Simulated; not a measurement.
# SnAs2S6K2, PBE: a self-consistent calculation at fixed positions

Program: an electronic-structure code (development build), plane waves with its own PAW datasets. The cell is a slab in vacuum. It was generated, and needn't be a real material.

## Input

Lengths are in Å, energies in eV and positions fractional. Keys for the starting density, mixing and convergence are left out.

```yaml
crystal:
  lattice:
    - [7.370606, 0.0, 0.0]
    - [-0.357285, 6.859992, 0.0]
    - [0.0, 0.0, 13.635577]
  atoms:
    - { symbol: Sn, position: [0.98666, 0.228519, 0.199296] }
    - { symbol: As, position: [0.054312, 0.737023, 0.344338] }
    - { symbol: As, position: [0.937709, 0.775224, 0.056065] }
    - { symbol: S, position: [0.204997, 0.450106, 0.30989] }
    - { symbol: S, position: [0.257561, 0.030007, 0.265943] }
    - { symbol: S, position: [0.23064, 0.300213, 0.067725] }
    - { symbol: S, position: [0.794407, 0.057145, 0.130156] }
    - { symbol: S, position: [0.735919, 0.525066, 0.175681] }
    - { symbol: S, position: [0.737116, 0.221672, 0.372973] }
    - { symbol: K, position: [0.581, 0.750751, 0.3552] }
    - { symbol: K, position: [0.384876, 0.769082, 0.077066] }
kpoints:
  mp_grid: { grid: [3, 3, 1], shift: [0.5, 0.5, 0.0] }
magnetization:
  spin_polarized: false
scf:
  occupations: { method: fermi_dirac }
  lower_state_search: "off"
hamiltonian:
  pseudopotentials: { kind: paw }
  xc: pbe
basis:
  ecutwfc: 420
```

## Result

- Free energy: -24222.2801 eV per cell, -2202.0255 eV per atom (its zero depends on the PAW datasets)
- Energy extrapolated to zero smearing: -24222.1131 eV per cell
- Valence electrons: 98
- k-points at the start of the run: 5
- Spin: not polarised

Electrons near each atom are the smooth valence density's integral over a sphere (radii in Å: Sn 1.40, As 1.40, S 1.32, K 1.40). The spheres may overlap, only waves up to 11 Å⁻¹ are summed, and the values aren't ionic charges.

| Atom | Electrons |
|---|---|
| Sn 1 | 12.51 |
| As 2 | 13.61 |
| As 3 | 13.58 |
| S 4 | 5.14 |
| S 5 | 5.08 |
| S 6 | 5.07 |
| S 7 | 5.58 |
| S 8 | 5.00 |
| S 9 | 4.95 |
| K 10 | 7.80 |
| K 11 | 7.80 |

Long-wave Fourier components of the smooth valence density, as its integral over the cell times exp(-iG·r), in electrons:

| h k l | d, Å | Re | Im |
|---|---|---|---|
| 0 0 1 | 13.636 | 17.2 | -67.9 |
| 1 0 0 | 7.361 | 27.8 | 0.36 |
| 0 1 0 | 6.860 | 2.79 | 16.2 |
| 0 0 2 | 6.818 | -11.0 | -5.86 |
| 1 0 1 | 6.477 | 8.12 | -19.3 |
| 1 0 -1 | 6.477 | 8.87 | 20.5 |
| 0 1 1 | 6.128 | 9.26 | 0.94 |
| 0 1 -1 | 6.128 | -1.42 | 3.46 |
| 1 -1 0 | 5.154 | 1.31 | 1.95 |
| 1 0 2 | 5.002 | -1.66 | -2.93 |
| 1 0 -2 | 5.002 | -10.1 | 8.07 |
| 1 1 0 | 4.893 | 1.96 | 2.58 |
| 0 1 2 | 4.836 | -8.19 | 9.50 |
| 0 1 -2 | 4.836 | 10.8 | 18.4 |

This state isn't known to be the ground state.
